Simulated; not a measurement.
# O6Ga2In2, PBE: a self-consistent calculation at fixed positions

Program: an electronic-structure code (development build), plane waves with its own PAW datasets. The cell is a slab in vacuum. It was generated, and needn't be a real material.

## Input

Lengths are in Å, energies in eV and positions fractional. Keys for the starting density, mixing and convergence are left out.

```yaml
crystal:
  lattice:
    - [24.599234, 0.0, 0.0]
    - [0.231634, 3.352122, 0.0]
    - [0.0, 0.0, 18.32468005]
  atoms:
    - { symbol: O, position: [0.214448, 0.414537, 0.47979028] }
    - { symbol: O, position: [0.465184, 0.731923, 0.48503795] }
    - { symbol: O, position: [0.883837, 0.562482, 0.5361447] }
    - { symbol: O, position: [0.621648, 0.658112, 0.4638553] }
    - { symbol: O, position: [0.79915, 0.111659, 0.48770735] }
    - { symbol: O, position: [0.550483, 0.227835, 0.52355406] }
    - { symbol: Ga, position: [0.293291, 0.342201, 0.46774579] }
    - { symbol: Ga, position: [0.544011, 0.729137, 0.48092632] }
    - { symbol: In, position: [0.672783, 0.150161, 0.51094398] }
    - { symbol: In, position: [0.924285, 0.014523, 0.47501343] }
kpoints:
  mp_grid: { grid: [1, 5, 1], shift: [0.0, 0.0, 0.0] }
magnetization:
  spin_polarized: false
scf:
  occupations: { method: fermi_dirac, width: 0.0935 }
  lower_state_search: "off"
hamiltonian:
  pseudopotentials: { kind: paw }
  xc: pbe
efield:
  axis: 3
  dipole_correction: true
basis:
  ecutwfc: 420
```

## Result

- Free energy: -22148.4476 eV per cell, -2214.8448 eV per atom (its zero depends on the PAW datasets)
- Energy extrapolated to zero smearing: -22148.1613 eV per cell
- Valence electrons: 88
- k-points at the start of the run: 3
- Spin: not polarised

Electrons near each atom are the smooth valence density's integral over a sphere (radii in Å: O 0.95, Ga 1.40, In 1.40). The spheres may overlap, only waves up to 11 Å⁻¹ are summed, and the values aren't ionic charges.

| Atom | Electrons |
|---|---|
| O 1 | 5.31 |
| O 2 | 5.30 |
| O 3 | 5.35 |
| O 4 | 5.56 |
| O 5 | 5.13 |
| O 6 | 5.60 |
| Ga 7 | 11.69 |
| Ga 8 | 12.86 |
| In 9 | 11.20 |
| In 10 | 11.24 |

Long-wave Fourier components of the smooth valence density, as its integral over the cell times exp(-iG·r), in electrons:

| h k l | d, Å | Re | Im |
|---|---|---|---|
| 1 0 0 | 24.541 | -18.7 | 16.9 |
| 0 0 1 | 18.325 | -85.9 | -6.02 |
| 1 0 1 | 14.683 | 15.8 | -15.1 |
| 1 0 -1 | 14.683 | 21.0 | -17.9 |
| 2 0 0 | 12.270 | 0.95 | -0.38 |
| 2 0 1 | 10.196 | -0.32 | 1.25 |
| 2 0 -1 | 10.196 | -1.63 | -0.20 |
| 0 0 2 | 9.162 | 79.9 | 11.5 |
| 1 0 2 | 8.584 | -12.7 | 12.9 |
| 1 0 -2 | 8.584 | -22.5 | 18.3 |
| 3 0 0 | 8.180 | -2.41 | 38.6 |
| 3 0 1 | 7.470 | 6.17 | -38.8 |
| 3 0 -1 | 7.470 | -1.14 | -36.3 |
| 2 0 2 | 7.341 | -0.22 | -2.30 |

This state isn't known to be the ground state.
